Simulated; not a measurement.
# O2SeNd2, PBE: a self-consistent calculation at fixed positions

Program: an electronic-structure code (development build), plane waves with its own PAW datasets. The cell is a slab in vacuum. It was generated, and needn't be a real material.

## Input

Lengths are in Å, energies in eV and positions fractional. Keys for the starting density, mixing and convergence are left out.

```yaml
crystal:
  lattice:
    - [3.980854, 0.0, 0.0]
    - [2.055746, -3.371361, 0.0]
    - [0.0, 0.0, 18.269264]
  atoms:
    - { symbol: O, position: [0.40014, 0.282769, 0.289171] }
    - { symbol: O, position: [0.763881, 0.613768, 0.192588] }
    - { symbol: Se, position: [0.012472, 0.004231, 0.04367] }
    - { symbol: Nd, position: [0.446, 0.260403, 0.16902] }
    - { symbol: Nd, position: [0.80206, 0.573899, 0.3205] }
kpoints:
  mp_grid: { grid: [5, 5, 1], shift: [0.5, 0.5, 0.0] }
magnetization:
  spin_polarized: false
scf:
  occupations: { method: fermi_dirac }
  lower_state_search: "off"
hamiltonian:
  pseudopotentials: { kind: paw }
  xc: pbe
basis:
  ecutwfc: 420
```

## Result

- Free energy: -21269.2316 eV per cell, -4253.8463 eV per atom (its zero depends on the PAW datasets)
- Energy extrapolated to zero smearing: -21268.7093 eV per cell
- Valence electrons: 56
- k-points at the start of the run: 13
- Spin: not polarised

Electrons near each atom are the smooth valence density's integral over a sphere (radii in Å: O 0.95, Se 1.40, Nd 1.40). The spheres may overlap, only waves up to 11 Å⁻¹ are summed, and the values aren't ionic charges.

| Atom | Electrons |
|---|---|
| O 1 | 5.73 |
| O 2 | 5.69 |
| Se 3 | 14.71 |
| Nd 4 | 11.65 |
| Nd 5 | 11.71 |

Long-wave Fourier components of the smooth valence density, as its integral over the cell times exp(-iG·r), in electrons:

| h k l | d, Å | Re | Im |
|---|---|---|---|
| 0 0 1 | 18.269 | 16.8 | -39.8 |
| 0 0 2 | 9.135 | -11.1 | -10.1 |
| 0 0 3 | 6.090 | 8.35 | -0.47 |
| 0 0 4 | 4.567 | 3.47 | -12.0 |
| 0 0 5 | 3.654 | 0.37 | -0.76 |
| 1 1 0 | 3.457 | -1.31 | 1.81 |
| 1 0 0 | 3.399 | 3.48 | 5.70 |
| 1 1 1 | 3.397 | 14.1 | 11.0 |
| 1 1 -1 | 3.397 | 9.39 | -6.31 |
| 0 1 0 | 3.371 | -0.17 | -5.97 |
| 1 0 1 | 3.341 | 13.5 | 1.52 |
| 1 0 -1 | 3.341 | 2.06 | -6.82 |
| 0 1 1 | 3.315 | 7.52 | 4.54 |
| 0 1 -1 | 3.315 | 17.7 | -10.6 |

This state isn't known to be the ground state.
